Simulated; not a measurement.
# W4F2, a composed functional: a self-consistent calculation at fixed positions

Program: an electronic-structure code (development build), plane waves with its own PAW datasets. The cell is a known structure type with other elements put in, at an estimated volume. It was generated, and needn't be a real material.

## Input

Lengths are in Å, energies in eV and positions fractional. Keys for the starting density, mixing and convergence are left out.

```yaml
crystal:
  lattice:
    - [0.0, 3.5597316, 3.5597316]
    - [3.5597316, 0.0, 3.5597316]
    - [3.5597316, 3.5597316, 0.0]
  atoms:
    - { symbol: W, position: [0.625, 0.625, 0.625], spin: 1.0 }
    - { symbol: W, position: [0.125, 0.625, 0.625], spin: 1.0 }
    - { symbol: W, position: [0.625, 0.625, 0.125], spin: 1.0 }
    - { symbol: W, position: [0.625, 0.125, 0.625], spin: 1.0 }
    - { symbol: F, position: [0.0, 0.0, 0.0] }
    - { symbol: F, position: [0.25, 0.25, 0.25] }
kpoints:
  mp_grid: { grid: [5, 5, 5], shift: [0, 0, 0] }
magnetization:
  spin_polarized: true
scf:
  occupations: { method: cold, width: 0.1173 }
hamiltonian:
  pseudopotentials: { kind: paw }
  xc:
    exchange: pbe
    correlation: pbe
    exx: { coeff: 0.352, omega: 0.253 }
basis:
  ecutwfc: 420
```

## Result

- Free energy: -43144.2105 eV per cell, -7190.7018 eV per atom (its zero depends on the PAW datasets)
- Energy extrapolated to zero smearing: -43144.2147 eV per cell
- Valence electrons: 70
- k-points at the start of the run: 10
- Spin: collinear, with every site's spin moment under 0.01 μB

Electrons near each atom are the smooth valence density's integral over a sphere (radii in Å: W 1.40, F 0.96). The spheres may overlap, only waves up to 11 Å⁻¹ are summed, and the values aren't ionic charges.

| Atom | Electrons |
|---|---|
| W 1 | 12.98 |
| W 2 | 12.98 |
| W 3 | 12.98 |
| W 4 | 12.98 |
| F 5 | 6.65 |
| F 6 | 6.65 |

Long-wave Fourier components of the smooth valence density, as its integral over the cell times exp(-iG·r), in electrons:

| h k l | d, Å | Re | Im |
|---|---|---|---|
| 1 1 1 | 4.110 | -7.57 | -7.57 |
| 0 0 1 | 4.110 | -7.57 | 7.57 |
| 0 1 0 | 4.110 | -7.57 | 7.57 |
| 1 0 0 | 4.110 | -7.57 | 7.57 |
| 1 1 2 | 2.517 | 10.4 | 0.00 |
| 1 2 1 | 2.517 | 10.4 | 0.00 |
| 1 -1 0 | 2.517 | 10.4 | 0.00 |
| 2 1 1 | 2.517 | 10.4 | 0.00 |
| 0 1 -1 | 2.517 | 10.4 | 0.00 |
| 1 0 -1 | 2.517 | 10.4 | 0.00 |
| 0 1 2 | 2.147 | 10.5 | 10.5 |
| 0 2 1 | 2.147 | 10.5 | 10.5 |
| 1 0 2 | 2.147 | 10.5 | 10.5 |
| 1 1 -1 | 2.147 | 10.5 | -10.5 |

This state isn't known to be the ground state.
